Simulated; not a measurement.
# Cr2O2Br2, PBE: a self-consistent calculation at fixed positions

Program: an electronic-structure code (development build), plane waves with its own PAW datasets. The cell is strained, with displaced atoms. It was generated, and needn't be a real material.

## Input

Lengths are in Å, energies in eV and positions fractional. Keys for the starting density, mixing and convergence are left out.

```yaml
crystal:
  lattice:
    - [3.737384, -0.060563, 0.017486]
    - [-0.05067, 3.213103, -0.033698]
    - [0.037841, -0.087163, 8.443263]
  atoms:
    - { symbol: Cr, position: [0.232429, 0.234962, 0.105718] }
    - { symbol: Cr, position: [0.746973, 0.738523, 0.895973] }
    - { symbol: O, position: [0.241861, 0.76601, 0.967237] }
    - { symbol: O, position: [0.744549, 0.250352, 0.045748] }
    - { symbol: Br, position: [0.257444, 0.761736, 0.312552] }
    - { symbol: Br, position: [0.742149, 0.246592, 0.683414] }
kpoints:
  mp_grid: { grid: [5, 6, 2], shift: [0.0, 0.5, 0.0] }
magnetization:
  spin_polarized: false
scf:
  occupations: { method: fermi_dirac }
  lower_state_search: "off"
hamiltonian:
  pseudopotentials: { kind: paw }
  xc: pbe
basis:
  ecutwfc: 420
```

## Result

- Free energy: -13457.2689 eV per cell, -2242.8781 eV per atom (its zero depends on the PAW datasets)
- Energy extrapolated to zero smearing: -13457.0677 eV per cell
- Valence electrons: 54
- k-points at the start of the run: 30
- Spin: not polarised

Electrons near each atom are the smooth valence density's integral over a sphere (radii in Å: Cr 1.40, O 0.95, Br 1.40). The spheres may overlap, only waves up to 11 Å⁻¹ are summed, and the values aren't ionic charges.

| Atom | Electrons |
|---|---|
| Cr 1 | 14.23 |
| Cr 2 | 13.92 |
| O 3 | 5.76 |
| O 4 | 5.75 |
| Br 5 | 6.21 |
| Br 6 | 6.18 |

Long-wave Fourier components of the smooth valence density, as its integral over the cell times exp(-iG·r), in electrons:

| h k l | d, Å | Re | Im |
|---|---|---|---|
| 0 0 1 | 8.442 | 27.0 | -0.63 |
| 0 0 2 | 4.221 | 8.38 | -0.96 |
| 1 0 0 | 3.736 | 0.67 | 0.07 |
| 1 0 1 | 3.427 | -15.5 | -0.76 |
| 1 0 -1 | 3.405 | 17.2 | 0.67 |
| 0 1 0 | 3.211 | 0.98 | -0.02 |
| 0 1 -1 | 3.022 | 8.77 | 1.22 |
| 0 1 1 | 2.981 | -7.81 | -0.79 |
| 0 0 3 | 2.814 | 3.83 | -0.47 |
| 1 0 2 | 2.810 | -9.28 | -0.98 |
| 1 0 -2 | 2.785 | 10.1 | 0.90 |
| 0 1 -2 | 2.582 | 23.1 | 1.51 |
| 0 1 2 | 2.531 | -22.1 | -0.70 |
| 1 -1 0 | 2.474 | 4.94 | -1.16 |

This state isn't known to be the ground state.
